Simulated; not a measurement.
# F6YCs2Na, r2SCAN: a self-consistent calculation at fixed positions

Program: an electronic-structure code (development build), plane waves with its own PAW datasets. The cell is a slab in vacuum. It was generated, and needn't be a real material.

## Input

Lengths are in Å, energies in eV and positions fractional. Keys for the starting density, mixing and convergence are left out.

```yaml
crystal:
  lattice:
    - [8.723922, 0.0, 0.0]
    - [-0.165948, 6.2415, 0.0]
    - [0.0, 0.0, 14.68147]
  atoms:
    - { symbol: F, position: [0.382475, 0.62011, 0.055803] }
    - { symbol: F, position: [0.871341, 0.119841, 0.052296] }
    - { symbol: F, position: [0.878233, 0.609972, 0.054375] }
    - { symbol: F, position: [0.379355, 0.119699, 0.053925] }
    - { symbol: F, position: [0.630992, 0.376745, 0.164094] }
    - { symbol: F, position: [0.127635, 0.369318, 0.161961] }
    - { symbol: "Y", position: [0.375883, 0.362442, 0.156333] }
    - { symbol: Cs, position: [0.635089, 0.863057, 0.15985] }
    - { symbol: Cs, position: [0.132826, 0.882532, 0.161672] }
    - { symbol: Na, position: [0.873098, 0.370043, 0.163686] }
kpoints:
  mp_grid: { grid: [2, 3, 1], shift: [0.0, 0.0, 0.0] }
magnetization:
  spin_polarized: false
scf:
  occupations: { method: fermi_dirac }
  lower_state_search: "off"
hamiltonian:
  pseudopotentials: { kind: paw }
  xc: r2scan
basis:
  ecutwfc: 500
```

## Result

- Free energy: -21588.3438 eV per cell, -2158.8344 eV per atom (its zero depends on the PAW datasets)
- Energy extrapolated to zero smearing: -21588.3202 eV per cell
- Valence electrons: 80
- k-points at the start of the run: 4
- Spin: not polarised

Electrons near each atom are the smooth valence density's integral over a sphere (radii in Å: F 0.96, Y 1.40, Cs 1.40, Na 1.40). The spheres may overlap, only waves up to 11 Å⁻¹ are summed, and the values aren't ionic charges.

| Atom | Electrons |
|---|---|
| F 1 | 6.67 |
| F 2 | 6.64 |
| F 3 | 6.64 |
| F 4 | 6.68 |
| F 5 | 6.72 |
| F 6 | 6.72 |
| Y 7 | 8.90 |
| Cs 8 | 6.66 |
| Cs 9 | 6.66 |
| Na 10 | 8.49 |

Long-wave Fourier components of the smooth valence density, as its integral over the cell times exp(-iG·r), in electrons:

| h k l | d, Å | Re | Im |
|---|---|---|---|
| 0 0 1 | 14.681 | 53.6 | -51.2 |
| 1 0 0 | 8.721 | -0.76 | 0.26 |
| 1 0 1 | 7.498 | -0.54 | 0.66 |
| 1 0 -1 | 7.498 | -0.63 | -0.19 |
| 0 0 2 | 7.341 | 2.11 | -58.4 |
| 0 1 0 | 6.242 | -11.6 | -12.9 |
| 0 1 1 | 5.744 | -17.0 | 2.82 |
| 0 1 -1 | 5.744 | 4.44 | -16.9 |
| 1 0 2 | 5.616 | -0.36 | 0.65 |
| 1 0 -2 | 5.616 | -0.38 | -0.57 |
| 1 -1 0 | 5.141 | 0.31 | -0.52 |
| 1 1 0 | 5.013 | -0.25 | -1.46 |
| 0 0 3 | 4.894 | -26.0 | -26.5 |
| 1 -1 1 | 4.852 | -0.37 | -0.37 |

This state isn't known to be the ground state.
